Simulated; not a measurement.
# Ti2O2Cl2, a composed functional: a self-consistent calculation at fixed positions

Program: an electronic-structure code (development build), plane waves with its own PAW datasets. The cell is a known structure type with other elements put in, at an estimated volume. It was generated, and needn't be a real material.

## Input

Lengths are in Å, energies in eV and positions fractional. Keys for the starting density, mixing and convergence are left out.

```yaml
crystal:
  lattice:
    - [3.688048, 0.0, 0.0]
    - [0.0, 3.395886, 0.0]
    - [0.0, 0.0, 8.306142]
  atoms:
    - { symbol: Ti, position: [0.25, 0.75, 0.1108], spin: 1.0 }
    - { symbol: Ti, position: [0.75, 0.25, 0.8892], spin: 1.0 }
    - { symbol: O, position: [0.25, 0.25, 0.945] }
    - { symbol: O, position: [0.75, 0.75, 0.055] }
    - { symbol: Cl, position: [0.25, 0.25, 0.328] }
    - { symbol: Cl, position: [0.75, 0.75, 0.672] }
kpoints:
  mp_grid: { grid: [5, 5, 2], shift: [0, 0, 0] }
magnetization:
  spin_polarized: true
scf:
  occupations: { method: fermi_dirac }
hamiltonian:
  pseudopotentials: { kind: paw }
  xc: { exchange: pbe, correlation: pbe, exx: { coeff: 0.431 } }
basis:
  ecutwfc: 420
```

## Result

- Free energy: -8306.3097 eV per cell, -1384.3850 eV per atom (its zero depends on the PAW datasets)
- Energy extrapolated to zero smearing: -8306.3097 eV per cell
- Valence electrons: 50
- k-points at the start of the run: 18
- Spin: collinear
- Total spin moment of the cell: about 2.0 μB

Electrons near each atom are the smooth valence density's integral over a sphere (radii in Å: Ti 1.40, O 0.95, Cl 1.28). The spheres may overlap, only waves up to 11 Å⁻¹ are summed, and the values aren't ionic charges. The spin moments are the program's own, from other spheres that don't overlap.

| Atom | Electrons | Spin moment, μB |
|---|---|---|
| Ti 1 | 11.35 | 0.69 |
| Ti 2 | 11.35 | 0.69 |
| O 3 | 5.90 | 0.00 |
| O 4 | 5.90 | 0.00 |
| Cl 5 | 6.28 | 0.00 |
| Cl 6 | 6.28 | 0.00 |

Long-wave Fourier components of the smooth valence density, as its integral over the cell times exp(-iG·r), in electrons:

| h k l | d, Å | Re | Im |
|---|---|---|---|
| 0 0 1 | 8.306 | 21.6 | 0.00 |
| 0 0 2 | 4.153 | 5.67 | 0.00 |
| 1 0 1 | 3.371 | -13.9 | 0.00 |
| 1 0 -1 | 3.371 | 13.9 | 0.00 |
| 0 1 1 | 3.143 | 5.92 | 0.00 |
| 0 1 -1 | 3.143 | -5.92 | 0.00 |
| 0 0 3 | 2.769 | 4.02 | 0.00 |
| 1 0 2 | 2.758 | -2.77 | 0.00 |
| 1 0 -2 | 2.758 | 2.77 | 0.00 |
| 0 1 2 | 2.629 | 22.5 | 0.00 |
| 0 1 -2 | 2.629 | -22.5 | 0.00 |
| 1 1 0 | 2.498 | -0.69 | 0.00 |
| 1 -1 0 | 2.498 | 0.69 | 0.00 |
| 1 1 1 | 2.392 | 4.02 | 0.00 |

This state isn't known to be the ground state.
